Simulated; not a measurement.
# ScMn4Al8, r2SCAN: a self-consistent calculation at fixed positions

Program: an electronic-structure code (development build), plane waves with its own PAW datasets. The cell is strained, with displaced atoms. It was generated, and needn't be a real material.

## Input

Lengths are in Å, energies in eV and positions fractional. Keys for the starting density, mixing and convergence are left out.

```yaml
crystal:
  lattice:
    - [-0.035292, 0.047551, 5.159498]
    - [4.452589, -4.328383, 2.50797]
    - [4.621928, 4.462431, -2.569127]
  atoms:
    - { symbol: Sc, position: [0.066839, 0.963506, 0.962682] }
    - { symbol: Mn, position: [0.483072, 0.989756, 0.45886] }
    - { symbol: Mn, position: [0.522576, 0.489778, 0.979324] }
    - { symbol: Mn, position: [0.06979, 0.998742, 0.519852] }
    - { symbol: Mn, position: [0.945621, 0.542436, 0.988873] }
    - { symbol: Al, position: [0.553424, 0.755149, 0.787419] }
    - { symbol: Al, position: [0.344019, 0.186643, 0.797946] }
    - { symbol: Al, position: [0.578038, 0.192083, 0.216562] }
    - { symbol: Al, position: [0.685759, 0.771307, 0.188819] }
    - { symbol: Al, position: [0.080979, 0.302538, 0.365607] }
    - { symbol: Al, position: [0.306384, 0.709773, 0.307187] }
    - { symbol: Al, position: [0.985318, 0.683233, 0.642289] }
    - { symbol: Al, position: [0.643115, 0.353916, 0.673375] }
kpoints:
  mp_grid: { grid: [4, 3, 3], shift: [0.0, 0.0, 0.5] }
magnetization:
  spin_polarized: false
scf:
  occupations: { method: fermi_dirac }
  lower_state_search: "off"
hamiltonian:
  pseudopotentials: { kind: paw }
  xc: r2scan
basis:
  ecutwfc: 500
```

## Result

- Free energy: -22078.1974 eV per cell, -1698.3229 eV per atom (its zero depends on the PAW datasets)
- Energy extrapolated to zero smearing: -22078.0278 eV per cell
- Valence electrons: 95
- k-points at the start of the run: 19
- Spin: not polarised

Electrons near each atom are the smooth valence density's integral over a sphere (radii in Å: Sc 1.40, Mn 1.40, Al 1.40). The spheres may overlap, only waves up to 11 Å⁻¹ are summed, and the values aren't ionic charges.

| Atom | Electrons |
|---|---|
| Sc 1 | 9.50 |
| Mn 2 | 14.96 |
| Mn 3 | 14.85 |
| Mn 4 | 14.85 |
| Mn 5 | 14.90 |
| Al 6 | 2.81 |
| Al 7 | 2.27 |
| Al 8 | 2.17 |
| Al 9 | 2.49 |
| Al 10 | 2.21 |
| Al 11 | 2.26 |
| Al 12 | 2.13 |
| Al 13 | 2.12 |

Long-wave Fourier components of the smooth valence density, as its integral over the cell times exp(-iG·r), in electrons:

| h k l | d, Å | Re | Im |
|---|---|---|---|
| 0 0 1 | 6.426 | 7.59 | 3.18 |
| 0 1 0 | 6.236 | 8.28 | 6.51 |
| 0 1 1 | 4.535 | -40.4 | 0.92 |
| 1 0 -1 | 4.511 | 5.11 | 5.02 |
| 1 0 0 | 4.492 | 3.01 | -3.57 |
| 1 1 0 | 4.457 | 5.01 | -10.8 |
| 1 1 -1 | 4.418 | 6.50 | -3.01 |
| 0 1 -1 | 4.417 | -39.7 | 6.78 |
| 0 0 2 | 3.213 | 43.8 | 10.0 |
| 1 0 -2 | 3.209 | 5.39 | 3.33 |
| 1 1 1 | 3.196 | 6.98 | 9.24 |
| 1 0 1 | 3.187 | 5.33 | 13.2 |
| 1 -1 -1 | 3.187 | 4.32 | -13.8 |
| 1 -1 0 | 3.159 | 5.80 | -17.9 |

This state isn't known to be the ground state.
